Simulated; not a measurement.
# Ir4, PBE: a self-consistent calculation at fixed positions

Program: an electronic-structure code (development build), plane waves with its own PAW datasets. The cell is a known structure type with other elements put in, then strained and with its atoms displaced. It was generated, and needn't be a real material.

## Input

Lengths are in Å, energies in eV and positions fractional. Keys for the starting density, mixing and convergence are left out.

```yaml
crystal:
  lattice:
    - [3.870361, -0.002505, -0.035496]
    - [-0.002505, 3.822157, -0.031837]
    - [-0.033544, -0.030086, 3.71056]
  atoms:
    - { symbol: Ir, position: [0.98839, 0.486184, 0.532393] }
    - { symbol: Ir, position: [0.402588, 0.038671, 0.500125] }
    - { symbol: Ir, position: [0.934056, 0.995437, 0.964306] }
    - { symbol: Ir, position: [0.553395, 0.540306, 0.021721] }
kpoints:
  mp_grid: { grid: [5, 5, 5], shift: [0.5, 0.5, 0.5] }
magnetization:
  spin_polarized: false
scf:
  occupations: { method: cold, width: 0.1609 }
  lower_state_search: "off"
hamiltonian:
  pseudopotentials: { kind: paw }
  xc: pbe
basis:
  ecutwfc: 420
```

## Result

- Free energy: -47738.4645 eV per cell, -11934.6161 eV per atom (its zero depends on the PAW datasets)
- Energy extrapolated to zero smearing: -47738.4638 eV per cell
- Valence electrons: 68
- k-points at the start of the run: 63
- Spin: not polarised

Electrons near each atom are the smooth valence density's integral over a sphere (radii in Å: Ir 1.40). The spheres may overlap, only waves up to 11 Å⁻¹ are summed, and the values aren't ionic charges.

| Atom | Electrons |
|---|---|
| Ir 1 | 16.59 |
| Ir 2 | 16.45 |
| Ir 3 | 16.63 |
| Ir 4 | 16.56 |

Long-wave Fourier components of the smooth valence density, as its integral over the cell times exp(-iG·r), in electrons:

| h k l | d, Å | Re | Im |
|---|---|---|---|
| 1 0 0 | 3.870 | 1.82 | 2.79 |
| 0 1 0 | 3.822 | 0.07 | -0.58 |
| 0 0 1 | 3.710 | -0.16 | 3.43 |
| 1 -1 0 | 2.721 | 2.39 | -4.03 |
| 1 1 0 | 2.717 | -1.65 | -5.81 |
| 1 0 -1 | 2.703 | -1.26 | 6.14 |
| 0 1 -1 | 2.684 | -0.22 | 3.97 |
| 1 0 1 | 2.654 | -2.26 | 15.3 |
| 0 1 1 | 2.640 | 0.57 | 6.56 |
| 1 1 -1 | 2.218 | 25.3 | 3.34 |
| 1 -1 -1 | 2.195 | 24.1 | 7.70 |
| 1 -1 1 | 2.193 | 22.7 | 5.91 |
| 1 1 1 | 2.167 | 22.5 | 1.77 |
| 2 0 0 | 1.935 | 14.8 | 6.40 |

This state isn't known to be the ground state.
